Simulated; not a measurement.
# F6TiAg, r2SCAN +U: a self-consistent calculation at fixed positions

Program: an electronic-structure code (development build), plane waves with its own PAW datasets. The cell matches entry 1509334 of the Crystallography Open Database, at 1.039 times its volume per atom.

## Input

Lengths are in Å, energies in eV and positions fractional. Keys for the starting density, mixing and convergence are left out.

```yaml
crystal:
  lattice:
    - [5.22669505, 0.0, 0.0]
    - [-2.49203958, 4.59550072, 0.0]
    - [-0.12740576, -3.0357678, 4.8796972]
  atoms:
    - { symbol: F, position: [0.5802, 0.4397, 0.7236] }
    - { symbol: F, position: [0.4198, 0.5603, 0.2764] }
    - { symbol: Ti, position: [0.5, 0.0, 0.5] }
    - { symbol: F, position: [0.2685, 0.8775, 0.7277] }
    - { symbol: F, position: [0.7315, 0.1225, 0.2723] }
    - { symbol: F, position: [0.8632, 0.1258, 0.7329] }
    - { symbol: F, position: [0.1368, 0.8742, 0.2671] }
    - { symbol: Ag, position: [0.0, 0.0, 0.0] }
kpoints:
  mp_grid: { grid: [4, 5, 4], shift: [0.0, 0.5, 0.0] }
magnetization:
  spin_polarized: true
scf:
  occupations: { method: fermi_dirac }
hamiltonian:
  pseudopotentials: { kind: paw }
  xc: r2scan
  hubbard:
    projectors: all-electron-ortho-atomic
    sites: [{ species: Ti, l: d, u_eff: 3.64 }]
basis:
  ecutwfc: 500
```

## Result

- Free energy: -14968.6849 eV per cell, -1871.0856 eV per atom (its zero depends on the PAW datasets)
- Energy extrapolated to zero smearing: -14968.6656 eV per cell
- Valence electrons: 73
- k-points at the start of the run: 42
- Spin: collinear
- Total spin moment of the cell: about 1.0 μB

Electrons near each atom are the smooth valence density's integral over a sphere (radii in Å: F 0.96, Ti 1.40, Ag 1.40). The spheres may overlap, only waves up to 11 Å⁻¹ are summed, and the values aren't ionic charges. The spin moments are the program's own, from other spheres that don't overlap.

| Atom | Electrons | Spin moment, μB |
|---|---|---|
| F 1 | 6.74 | 0.01 |
| F 2 | 6.74 | 0.01 |
| Ti 3 | 11.86 | 0.00 |
| F 4 | 6.73 | 0.06 |
| F 5 | 6.73 | 0.06 |
| F 6 | 6.73 | 0.09 |
| F 7 | 6.73 | 0.09 |
| Ag 8 | 17.71 | 0.62 |

Eigenvalues of the Hubbard occupation matrices (spin up; spin down):

- Ti 3 3d: 0.12 0.14 0.14 0.24 0.26; 0.12 0.14 0.14 0.23 0.26

Long-wave Fourier components of the smooth valence density, as the integral over the cell of the density times exp(-iG·r), in electrons:

| h k l | d, Å | Re | Im |
|---|---|---|---|
| 0 0 1 | 4.880 | 1.27 | 0.00 |
| 0 1 -1 | 4.377 | 1.34 | 0.00 |
| 1 0 0 | 4.377 | 2.12 | 0.00 |
| 1 -1 0 | 4.307 | 3.71 | 0.00 |
| 0 1 0 | 3.902 | 28.6 | 0.00 |
| 1 0 -1 | 3.901 | 26.7 | 0.00 |
| 1 -1 1 | 3.809 | 27.4 | 0.00 |
| 0 1 -2 | 2.855 | 14.3 | 0.00 |
| 1 0 1 | 2.855 | 17.1 | 0.00 |
| 1 -1 -1 | 2.853 | 14.5 | 0.00 |
| 1 1 -1 | 2.674 | 5.59 | 0.00 |
| 1 -2 1 | 2.613 | 3.46 | 0.00 |
| 2 -1 0 | 2.612 | 2.15 | 0.00 |
| 0 1 1 | 2.476 | 8.28 | 0.00 |

This state isn't known to be the ground state.
